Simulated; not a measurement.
# Fe8Yb4, PBE +U: a self-consistent calculation at fixed positions

Program: an electronic-structure code (development build), plane waves with its own PAW datasets. The cell matches entry 1523366 of the Crystallography Open Database, at 0.986 times its volume per atom.

## Input

Lengths are in Å, energies in eV and positions fractional. Keys for the starting density, mixing and convergence are left out.

```yaml
crystal:
  lattice:
    - [3.60230283, 3.60230283, 7.20460566]
    - [-3.60230283, 3.60230283, 0.0]
    - [3.60230283, 3.60230283, 0.0]
  atoms:
    - { symbol: Fe, position: [0.125, 0.5, 0.625], spin: 4.0 }
    - { symbol: Fe, position: [0.625, 0.0, 0.625], spin: -4.0 }
    - { symbol: Fe, position: [0.375, 0.75, 0.625], spin: 4.0 }
    - { symbol: Fe, position: [0.875, 0.25, 0.625], spin: -4.0 }
    - { symbol: Fe, position: [0.125, 0.5, 0.125], spin: 4.0 }
    - { symbol: Fe, position: [0.625, 0.0, 0.125], spin: -4.0 }
    - { symbol: Fe, position: [0.375, 0.25, 0.625], spin: 4.0 }
    - { symbol: Fe, position: [0.875, 0.75, 0.625], spin: -4.0 }
    - { symbol: Yb, position: [0.0, 0.0, 0.0], spin: 1.0 }
    - { symbol: Yb, position: [0.5, 0.5, 0.0], spin: -1.0 }
    - { symbol: Yb, position: [0.25, 0.0, 0.25], spin: 1.0 }
    - { symbol: Yb, position: [0.75, 0.5, 0.25], spin: -1.0 }
kpoints:
  mp_grid: { grid: [3, 4, 4], shift: [0.0, 0.0, 0.5] }
magnetization:
  spin_polarized: true
scf:
  occupations: { method: fermi_dirac }
hamiltonian:
  pseudopotentials: { kind: paw }
  xc: pbe
  hubbard:
    projectors: all-electron-ortho-atomic
    sites:
      - { species: Fe, l: d, u_eff: 3.72 }
      - { species: Yb, l: f, u_eff: 2.95 }
basis:
  ecutwfc: 420
```

## Result

- Free energy: -91001.8203 eV per cell, -7583.4850 eV per atom (its zero depends on the PAW datasets)
- Energy extrapolated to zero smearing: -91001.6848 eV per cell
- Valence electrons: 224
- k-points at the start of the run: 24 (the crystal's symmetry wasn't imposed)
- Spin: collinear

Electrons near each atom are the smooth valence density's integral over a sphere (radii in Å: Fe 1.40, Yb 1.40). The spheres may overlap, only waves up to 11 Å⁻¹ are summed, and the values aren't ionic charges. The spin moments are the program's own, from other spheres that don't overlap.

| Atom | Electrons | Spin moment, μB |
|---|---|---|
| Fe 1 | 15.75 | 2.69 |
| Fe 2 | 15.75 | -2.69 |
| Fe 3 | 15.75 | 2.68 |
| Fe 4 | 15.75 | -2.68 |
| Fe 5 | 15.75 | 2.69 |
| Fe 6 | 15.75 | -2.69 |
| Fe 7 | 15.75 | 2.68 |
| Fe 8 | 15.75 | -2.68 |
| Yb 9 | 22.36 | 0.00 |
| Yb 10 | 22.36 | 0.00 |
| Yb 11 | 22.36 | -0.03 |
| Yb 12 | 22.36 | 0.03 |

Long-wave Fourier components of the smooth valence density, as its integral over the cell times exp(-iG·r), in electrons:

| h k l | d, Å | Re | Im |
|---|---|---|---|
| 1 -1 0 | 4.160 | 1.08 | -1.03 |
| 1 1 0 | 4.160 | 1.08 | -1.03 |
| 2 0 1 | 4.160 | 1.09 | 1.03 |
| 0 0 1 | 4.160 | 1.09 | -1.03 |
| 2 0 0 | 3.602 | -0.10 | 0.00 |
| 0 2 0 | 2.547 | 59.3 | 0.00 |
| 1 -1 -1 | 2.547 | 59.1 | 0.02 |
| 3 1 1 | 2.547 | 59.1 | 0.01 |
| 1 1 -1 | 2.547 | 59.1 | -0.02 |
| 3 -1 1 | 2.547 | 59.1 | -0.02 |
| 2 0 2 | 2.547 | 59.3 | 0.00 |
| 0 2 1 | 2.172 | 51.4 | -51.5 |
| 2 2 1 | 2.172 | 51.4 | 51.5 |
| 3 1 0 | 2.172 | 51.6 | 51.6 |

This state isn't known to be the ground state.
